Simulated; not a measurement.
# Se8Rb2Au4Ta2, PBE: a self-consistent calculation at fixed positions

Program: an electronic-structure code (development build), plane waves with its own PAW datasets. The cell is a known structure type with other elements put in, then strained and with its atoms displaced. It was generated, and needn't be a real material.

## Input

Lengths are in Å, energies in eV and positions fractional. Keys for the starting density, mixing and convergence are left out.

```yaml
crystal:
  lattice:
    - [5.611415, -0.019839, 0.064169]
    - [2.839074, -9.544959, -0.008288]
    - [-0.086865, -0.032496, -7.600333]
  atoms:
    - { symbol: Se, position: [0.508963, 0.574933, 0.753743] }
    - { symbol: Se, position: [0.085706, 0.413567, 0.233584] }
    - { symbol: Rb, position: [0.108323, 0.36865, 0.748763] }
    - { symbol: Rb, position: [0.465444, 0.6299, 0.255115] }
    - { symbol: Au, position: [0.579618, 0.990126, 0.991952] }
    - { symbol: Au, position: [0.561424, 0.001839, 0.503889] }
    - { symbol: Au, position: [0.153739, 0.792023, 0.74666] }
    - { symbol: Au, position: [0.937172, 0.212291, 0.252558] }
    - { symbol: Ta, position: [0.647031, 0.784785, 0.755818] }
    - { symbol: Ta, position: [0.425763, 0.22225, 0.253393] }
    - { symbol: Se, position: [0.88547, 0.782954, 0.012086] }
    - { symbol: Se, position: [0.904601, 0.78067, 0.503469] }
    - { symbol: Se, position: [0.688454, 0.217779, 0.008135] }
    - { symbol: Se, position: [0.671778, 0.222407, 0.520035] }
    - { symbol: Se, position: [0.318938, 0.989581, 0.75131] }
    - { symbol: Se, position: [0.303042, 0.998865, 0.257752] }
kpoints:
  mp_grid: { grid: [4, 2, 3], shift: [0.0, 0.0, 0.5] }
magnetization:
  spin_polarized: false
scf:
  occupations: { method: gaussian, width: 0.0318 }
  lower_state_search: "off"
hamiltonian:
  pseudopotentials: { kind: paw }
  xc: pbe
total_charge: -2
basis:
  ecutwfc: 420
```

## Result

- Free energy: -122730.6792 eV per cell, -7670.6674 eV per atom (its zero depends on the PAW datasets)
- Energy extrapolated to zero smearing: -122730.6774 eV per cell
- Valence electrons: 250
- k-points at the start of the run: 14
- Spin: not polarised

Electrons near each atom are the smooth valence density's integral over a sphere (radii in Å: Se 1.40, Rb 1.40, Au 1.40, Ta 1.40). The spheres may overlap, only waves up to 11 Å⁻¹ are summed, and the values aren't ionic charges.

| Atom | Electrons |
|---|---|
| Se 1 | 15.26 |
| Se 2 | 15.44 |
| Rb 3 | 7.49 |
| Rb 4 | 7.49 |
| Au 5 | 18.42 |
| Au 6 | 18.38 |
| Au 7 | 18.33 |
| Au 8 | 18.37 |
| Ta 9 | 11.87 |
| Ta 10 | 11.76 |
| Se 11 | 15.56 |
| Se 12 | 15.48 |
| Se 13 | 15.50 |
| Se 14 | 15.34 |
| Se 15 | 15.79 |
| Se 16 | 15.46 |

Long-wave Fourier components of the smooth valence density, as its integral over the cell times exp(-iG·r), in electrons:

| h k l | d, Å | Re | Im |
|---|---|---|---|
| 0 1 0 | 9.535 | 54.1 | 0.73 |
| 0 0 1 | 7.599 | 0.54 | 1.72 |
| 0 1 1 | 5.968 | -57.3 | 2.53 |
| 0 1 -1 | 5.918 | 54.2 | -0.65 |
| 1 1 0 | 5.393 | -22.4 | 12.8 |
| 1 0 0 | 5.372 | -24.0 | 14.9 |
| 0 2 0 | 4.767 | -23.9 | 6.70 |
| 1 1 -1 | 4.439 | 0.40 | -16.5 |
| 1 0 -1 | 4.438 | 1.56 | 23.9 |
| 1 1 1 | 4.358 | -4.38 | 15.2 |
| 1 0 1 | 4.337 | 1.82 | -16.2 |
| 1 2 0 | 4.221 | -37.2 | -8.57 |
| 1 -1 0 | 4.191 | -36.8 | -4.85 |
| 0 2 1 | 4.054 | -10.2 | 5.85 |

This state isn't known to be the ground state.
